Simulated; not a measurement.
# NaNbO3, r2SCAN +U with spin-orbit coupling: a self-consistent calculation at fixed positions

Program: an electronic-structure code (development build), plane waves with its own PAW datasets. The cell matches entry 1011064 of the Crystallography Open Database, at 1.032 times its volume per atom.

## Input

Lengths are in Å, energies in eV and positions fractional. Keys for the starting density, mixing and convergence are left out.

```yaml
crystal:
  lattice:
    - [3.947419, 0.0, 0.0]
    - [0.0, 3.947419, 0.0]
    - [0.0, 0.0, 3.947419]
  atoms:
    - { symbol: Na, position: [0.0, 0.0, 0.0] }
    - { symbol: Nb, position: [0.5, 0.5, 0.5], spin: 1, spin_axis: [0.0, 0.0, 1.0] }
    - { symbol: O, position: [0.5, 0.5, 0.0] }
    - { symbol: O, position: [0.0, 0.5, 0.5] }
    - { symbol: O, position: [0.5, 0.0, 0.5] }
kpoints:
  mp_grid: { grid: [5, 5, 5], shift: [0.0, 0.0, 0.0] }
magnetization:
  noncollinear: true
  spin_orbit: true
scf:
  occupations: { method: fermi_dirac }
hamiltonian:
  pseudopotentials: { kind: paw_fr }
  xc: r2scan
  hubbard:
    projectors: all-electron-ortho-atomic
    sites: [{ species: Nb, l: d, u_eff: 1.25 }]
basis:
  ecutwfc: 500
```

## Result

- Free energy: -7756.8901 eV per cell, -1551.3780 eV per atom (its zero depends on the PAW datasets)
- Energy extrapolated to zero smearing: -7756.8901 eV per cell
- Valence electrons: 40
- k-points at the start of the run: 18
- Spin: spinor wavefunctions, with every site's spin moment under 0.01 μB

Electrons near each atom are the smooth valence density's integral over a sphere (radii in Å: Na 1.40, Nb 1.40, O 0.95). The spheres may overlap, only waves up to 11 Å⁻¹ are summed, and the values aren't ionic charges.

| Atom | Electrons |
|---|---|
| Na 1 | 8.20 |
| Nb 2 | 12.01 |
| O 3 | 5.81 |
| O 4 | 5.81 |
| O 5 | 5.81 |

Eigenvalues of the Hubbard occupation matrices (spin and orbital together):

- Nb 2 4d: 0.27 0.27 0.27 0.27 0.27 0.27 0.35 0.35 0.35 0.35

Long-wave Fourier components of the smooth valence density, as its integral over the cell times exp(-iG·r), in electrons:

| h k l | d, Å | Re | Im |
|---|---|---|---|
| 0 0 1 | 3.947 | -6.21 | 0.00 |
| 0 1 0 | 3.947 | -6.21 | 0.00 |
| 1 0 0 | 3.947 | -6.21 | 0.00 |
| 0 1 1 | 2.791 | 8.15 | 0.00 |
| 0 1 -1 | 2.791 | 8.15 | 0.00 |
| 1 0 1 | 2.791 | 8.15 | 0.00 |
| 1 0 -1 | 2.791 | 8.15 | 0.00 |
| 1 1 0 | 2.791 | 8.15 | 0.00 |
| 1 -1 0 | 2.791 | 8.15 | 0.00 |
| 1 1 1 | 2.279 | 12.0 | 0.00 |
| 1 1 -1 | 2.279 | 12.0 | 0.00 |
| 1 -1 1 | 2.279 | 12.0 | 0.00 |
| 1 -1 -1 | 2.279 | 12.0 | 0.00 |
| 0 0 2 | 1.974 | 18.0 | 0.00 |

This state isn't known to be the ground state.
